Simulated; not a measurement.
# Se8Os4, PBE +U: a self-consistent calculation at fixed positions

Program: an electronic-structure code (development build), plane waves with its own PAW datasets. The cell is a known structure type with other elements put in, at an estimated volume. It was generated, and needn't be a real material.

## Input

Lengths are in Å, energies in eV and positions fractional. Keys for the starting density, mixing and convergence are left out.

```yaml
crystal:
  lattice:
    - [5.98845542, 0.0, 0.0]
    - [0.0, 5.98845542, 0.0]
    - [0.0, 0.0, 8.47050516]
  atoms:
    - { symbol: Se, position: [0.313, 0.313, 0.0] }
    - { symbol: Se, position: [0.313, 0.313, 0.5] }
    - { symbol: Se, position: [0.187, 0.813, 0.25] }
    - { symbol: Se, position: [0.187, 0.813, 0.75] }
    - { symbol: Se, position: [0.687, 0.687, 0.0] }
    - { symbol: Se, position: [0.687, 0.687, 0.5] }
    - { symbol: Se, position: [0.813, 0.187, 0.25] }
    - { symbol: Se, position: [0.813, 0.187, 0.75] }
    - { symbol: Os, position: [0.0, 0.0, 0.0], spin: 2.0 }
    - { symbol: Os, position: [0.0, 0.0, 0.5], spin: 2.0 }
    - { symbol: Os, position: [0.5, 0.5, 0.25], spin: -2.0 }
    - { symbol: Os, position: [0.5, 0.5, 0.75], spin: -2.0 }
kpoints:
  mp_grid: { grid: [3, 3, 2], shift: [0.5, 0.5, 0.0] }
magnetization:
  spin_polarized: true
scf:
  occupations: { method: fermi_dirac, width: 0.1014 }
hamiltonian:
  pseudopotentials: { kind: paw }
  xc: pbe
  hubbard:
    projectors: all-electron-ortho-atomic
    sites:
      - { species: Os, l: d, u_eff: 1.95 }
      - { species: Se, l: p, u_eff: 0.0 }
    v: [{ species: [Os, Se], l: [d, p], v: 0.4, r_cut: 3.173 }]
basis:
  ecutwfc: 420
```

## Result

- Free energy: -89281.5921 eV per cell, -7440.1327 eV per atom (its zero depends on the PAW datasets)
- Energy extrapolated to zero smearing: -89281.4816 eV per cell
- Valence electrons: 192
- k-points at the start of the run: 8
- Spin: collinear
- Total spin moment of the cell: about 0.0 μB

Electrons near each atom are the smooth valence density's integral over a sphere (radii in Å: Se 1.40, Os 1.40). The spheres may overlap, only waves up to 11 Å⁻¹ are summed, and the values aren't ionic charges. The spin moments are the program's own, from other spheres that don't overlap.

| Atom | Electrons | Spin moment, μB |
|---|---|---|
| Se 1 | 14.92 | 0.01 |
| Se 2 | 14.92 | 0.01 |
| Se 3 | 14.92 | -0.01 |
| Se 4 | 14.92 | -0.01 |
| Se 5 | 14.92 | 0.01 |
| Se 6 | 14.92 | 0.01 |
| Se 7 | 14.92 | -0.01 |
| Se 8 | 14.92 | -0.01 |
| Os 9 | 14.56 | 0.25 |
| Os 10 | 14.56 | 0.25 |
| Os 11 | 14.56 | -0.25 |
| Os 12 | 14.56 | -0.25 |

Long-wave Fourier components of the smooth valence density, as its integral over the cell times exp(-iG·r), in electrons:

| h k l | d, Å | Re | Im |
|---|---|---|---|
| 1 1 0 | 4.234 | 62.3 | 0.00 |
| 1 -1 0 | 4.234 | 62.3 | 0.00 |
| 0 1 2 | 3.458 | 4.80 | 0.00 |
| 0 1 -2 | 3.458 | 4.80 | 0.00 |
| 1 0 2 | 3.458 | 4.80 | 0.00 |
| 1 0 -2 | 3.458 | 4.80 | 0.00 |
| 1 1 2 | 2.994 | -73.4 | 0.00 |
| 1 1 -2 | 2.994 | -73.4 | 0.00 |
| 1 -1 2 | 2.994 | 73.4 | 0.00 |
| 1 -1 -2 | 2.994 | 73.4 | 0.00 |
| 0 2 0 | 2.994 | -24.5 | 0.00 |
| 2 0 0 | 2.994 | -24.5 | 0.00 |
| 1 2 0 | 2.678 | 52.6 | 0.00 |
| 1 -2 0 | 2.678 | -52.6 | 0.00 |

This state isn't known to be the ground state.
